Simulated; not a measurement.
# BeSr, a composed functional: a self-consistent calculation at fixed positions

Program: an electronic-structure code (development build), plane waves with its own PAW datasets. The cell is a known structure type with other elements put in, at an estimated volume. It was generated, and needn't be a real material.

## Input

Lengths are in Å, energies in eV and positions fractional. Keys for the starting density, mixing and convergence are left out.

```yaml
crystal:
  lattice:
    - [0.0, 2.708961, 2.708961]
    - [2.708961, 0.0, 2.708961]
    - [2.708961, 2.708961, 0.0]
  atoms:
    - { symbol: Be, position: [0.0, 0.0, 0.0] }
    - { symbol: Sr, position: [0.25, 0.25, 0.25] }
kpoints:
  mp_grid: { grid: [6, 6, 6], shift: [0.0, 0.0, 0.0] }
magnetization:
  spin_polarized: false
scf:
  occupations: { method: fermi_dirac, width: 0.1383 }
  lower_state_search: "off"
hamiltonian:
  pseudopotentials: { kind: paw }
  xc: { exchange: r2scan, correlation: pbe }
basis:
  ecutwfc: 500
```

## Result

- Free energy: -3642.4347 eV per cell, -1821.2174 eV per atom (its zero depends on the PAW datasets)
- Energy extrapolated to zero smearing: -3642.4095 eV per cell
- Valence electrons: 12
- k-points at the start of the run: 16
- Spin: not polarised

Electrons near each atom are the smooth valence density's integral over a sphere (radii in Å: Be 1.31, Sr 1.40). The spheres may overlap, only waves up to 11 Å⁻¹ are summed, and the values aren't ionic charges.

| Atom | Electrons |
|---|---|
| Be 1 | 2.08 |
| Sr 2 | 8.48 |

Long-wave Fourier components of the smooth valence density, as its integral over the cell times exp(-iG·r), in electrons:

| h k l | d, Å | Re | Im |
|---|---|---|---|
| 0 0 1 | 3.128 | 0.72 | -4.77 |
| 0 1 0 | 3.128 | 0.72 | -4.77 |
| 1 0 0 | 3.128 | 0.72 | -4.77 |
| 1 1 1 | 3.128 | 0.72 | 4.77 |
| 0 1 1 | 2.709 | -3.76 | 0.00 |
| 1 0 1 | 2.709 | -3.76 | 0.00 |
| 1 1 0 | 2.709 | -3.76 | 0.00 |
| 0 1 -1 | 1.915 | 2.08 | 0.00 |
| 1 0 -1 | 1.915 | 2.08 | 0.00 |
| 1 1 2 | 1.915 | 2.08 | 0.00 |
| 1 2 1 | 1.915 | 2.08 | 0.00 |
| 1 -1 0 | 1.915 | 2.08 | 0.00 |
| 2 1 1 | 1.915 | 2.08 | 0.00 |
| 0 1 2 | 1.634 | -0.07 | 1.17 |

This state isn't known to be the ground state.
